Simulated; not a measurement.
# Sr4As3Na3Cd2Sb2, a composed functional: a self-consistent calculation at fixed positions

Program: an electronic-structure code (development build), plane waves with its own PAW datasets. The cell is a stack of two films. It was generated, and needn't be a real material.

## Input

Lengths are in Å, energies in eV and positions fractional. Keys for the starting density, mixing and convergence are left out.

```yaml
crystal:
  lattice:
    - [4.616189, -0.018787, 0.016753]
    - [-0.031637, 7.79578, -0.111652]
    - [0.041129, -0.162769, 11.523192]
  atoms:
    - { symbol: Sr, position: [0.148818, 0.253162, 0.398581] }
    - { symbol: Sr, position: [0.127181, 0.898756, 0.178365] }
    - { symbol: Sr, position: [0.124843, 0.735149, 0.505174] }
    - { symbol: As, position: [0.161331, 0.435732, 0.173433] }
    - { symbol: As, position: [0.668404, 0.951881, 0.375178] }
    - { symbol: As, position: [0.727718, 0.43241, 0.566921] }
    - { symbol: Na, position: [0.669654, 0.595202, 0.042488] }
    - { symbol: Na, position: [0.713226, 0.222648, 0.16344] }
    - { symbol: Na, position: [0.617809, 0.601539, 0.295329] }
    - { symbol: Sr, position: [0.177178, 0.792076, 0.917862] }
    - { symbol: Cd, position: [0.262846, 0.451954, 0.667378] }
    - { symbol: Cd, position: [0.688241, 0.169622, 0.793614] }
    - { symbol: Sb, position: [0.230313, 0.06104, 0.641954] }
    - { symbol: Sb, position: [0.7565, 0.588473, 0.807937] }
kpoints:
  mp_grid: { grid: [4, 3, 2], shift: [0.5, 0.5, 0.0] }
magnetization:
  spin_polarized: false
scf:
  occupations: { method: gaussian, width: 0.0568 }
  lower_state_search: "off"
hamiltonian:
  pseudopotentials: { kind: paw }
  xc: { exchange: { rpbe: 0.62, pbe: 0.38 }, correlation: lyp }
basis:
  ecutwfc: 420
```

## Result

- Free energy: -62723.9169 eV per cell, -4480.2798 eV per atom (its zero depends on the PAW datasets)
- Energy extrapolated to zero smearing: -62723.9168 eV per cell
- Valence electrons: 182
- k-points at the start of the run: 12
- Spin: not polarised

Electrons near each atom are the smooth valence density's integral over a sphere (radii in Å: Sr 1.40, As 1.40, Na 1.40, Cd 1.40, Sb 1.40). The spheres may overlap, only waves up to 11 Å⁻¹ are summed, and the values aren't ionic charges.

| Atom | Electrons |
|---|---|
| Sr 1 | 8.10 |
| Sr 2 | 8.07 |
| Sr 3 | 8.11 |
| As 4 | 14.05 |
| As 5 | 14.04 |
| As 6 | 14.16 |
| Na 7 | 8.45 |
| Na 8 | 8.38 |
| Na 9 | 8.39 |
| Sr 10 | 8.14 |
| Cd 11 | 18.89 |
| Cd 12 | 18.64 |
| Sb 13 | 13.17 |
| Sb 14 | 13.24 |

Long-wave Fourier components of the smooth valence density, as its integral over the cell times exp(-iG·r), in electrons:

| h k l | d, Å | Re | Im |
|---|---|---|---|
| 0 0 1 | 11.520 | -19.4 | 15.7 |
| 0 1 0 | 7.793 | -24.1 | -12.1 |
| 0 1 -1 | 6.542 | -15.2 | 18.3 |
| 0 1 1 | 6.371 | 9.00 | 1.57 |
| 0 0 2 | 5.760 | -29.6 | -16.9 |
| 0 1 -2 | 4.696 | 20.6 | -6.98 |
| 1 0 0 | 4.616 | -1.52 | 9.94 |
| 0 1 2 | 4.570 | -17.9 | 46.0 |
| 1 0 1 | 4.295 | 0.76 | 5.58 |
| 1 0 -1 | 4.274 | 1.12 | 14.9 |
| 1 -1 0 | 3.986 | -3.71 | -5.02 |
| 1 1 0 | 3.958 | 3.38 | 2.72 |
| 0 2 0 | 3.897 | 25.2 | -5.66 |
| 0 0 3 | 3.840 | -9.13 | -5.08 |

This state isn't known to be the ground state.
